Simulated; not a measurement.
# Ag2Al2S4Cu, r2SCAN: a self-consistent calculation at fixed positions

Program: an electronic-structure code (development build), plane waves with its own PAW datasets. The cell is a crystal's, with a point defect. It was generated, and needn't be a real material.

## Input

Lengths are in Å, energies in eV and positions fractional. Keys for the starting density, mixing and convergence are left out.

```yaml
crystal:
  lattice:
    - [-0.309273, 6.162416, -0.133482]
    - [5.841032, -0.309273, -0.024465]
    - [2.787918, 3.046811, -5.178701]
  atoms:
    - { symbol: Ag, position: [0.004754, 0.00506, 0.999838] }
    - { symbol: Ag, position: [0.73888, 0.239901, 0.513896] }
    - { symbol: Al, position: [0.495603, 0.495981, 0.009809] }
    - { symbol: Al, position: [0.247391, 0.752723, 0.510167] }
    - { symbol: S, position: [0.356413, 0.431473, 0.759487] }
    - { symbol: S, position: [0.572704, 0.105893, 0.260209] }
    - { symbol: S, position: [0.857093, 0.82032, 0.760078] }
    - { symbol: S, position: [0.181083, 0.633933, 0.249728] }
    - { symbol: Cu, position: [0.657681, 0.782623, 0.553174] }
kpoints:
  mp_grid: { grid: [4, 4, 4], shift: [0.5, 0.5, 0.0] }
magnetization:
  spin_polarized: false
scf:
  occupations: { method: cold, width: 0.0232 }
  lower_state_search: "off"
hamiltonian:
  pseudopotentials: { kind: paw }
  xc: r2scan
basis:
  ecutwfc: 500
```

## Result

- Free energy: -26546.7997 eV per cell, -2949.6444 eV per atom (its zero depends on the PAW datasets)
- Energy extrapolated to zero smearing: -26546.7998 eV per cell
- Valence electrons: 87
- k-points at the start of the run: 32
- Spin: not polarised

Electrons near each atom are the smooth valence density's integral over a sphere (radii in Å: Ag 1.40, Al 1.40, S 1.32, Cu 1.40). The spheres may overlap, only waves up to 11 Å⁻¹ are summed, and the values aren't ionic charges.

| Atom | Electrons |
|---|---|
| Ag 1 | 18.00 |
| Ag 2 | 17.98 |
| Al 3 | 2.46 |
| Al 4 | 2.48 |
| S 5 | 5.69 |
| S 6 | 5.53 |
| S 7 | 5.55 |
| S 8 | 5.41 |
| Cu 9 | 19.11 |

Long-wave Fourier components of the smooth valence density, as its integral over the cell times exp(-iG·r), in electrons:

| h k l | d, Å | Re | Im |
|---|---|---|---|
| 1 0 1 | 5.364 | 16.9 | -29.9 |
| 1 0 0 | 5.151 | 2.00 | 26.3 |
| 0 0 1 | 5.096 | -15.8 | 6.94 |
| 0 1 1 | 5.079 | 4.21 | -2.79 |
| 0 1 0 | 5.027 | 17.6 | 4.33 |
| 1 -1 0 | 4.457 | 11.4 | 13.0 |
| 1 1 1 | 4.019 | 16.1 | -1.31 |
| 1 -1 1 | 3.396 | 15.1 | 4.37 |
| 1 -1 -1 | 3.315 | 22.6 | -23.9 |
| 1 1 2 | 3.216 | 12.9 | -8.18 |
| 1 1 0 | 3.098 | 12.2 | 5.68 |
| 2 0 1 | 3.066 | 26.8 | 10.0 |
| 1 0 2 | 3.031 | 16.0 | 27.4 |
| 0 1 2 | 2.949 | 22.9 | -4.66 |

This state isn't known to be the ground state.
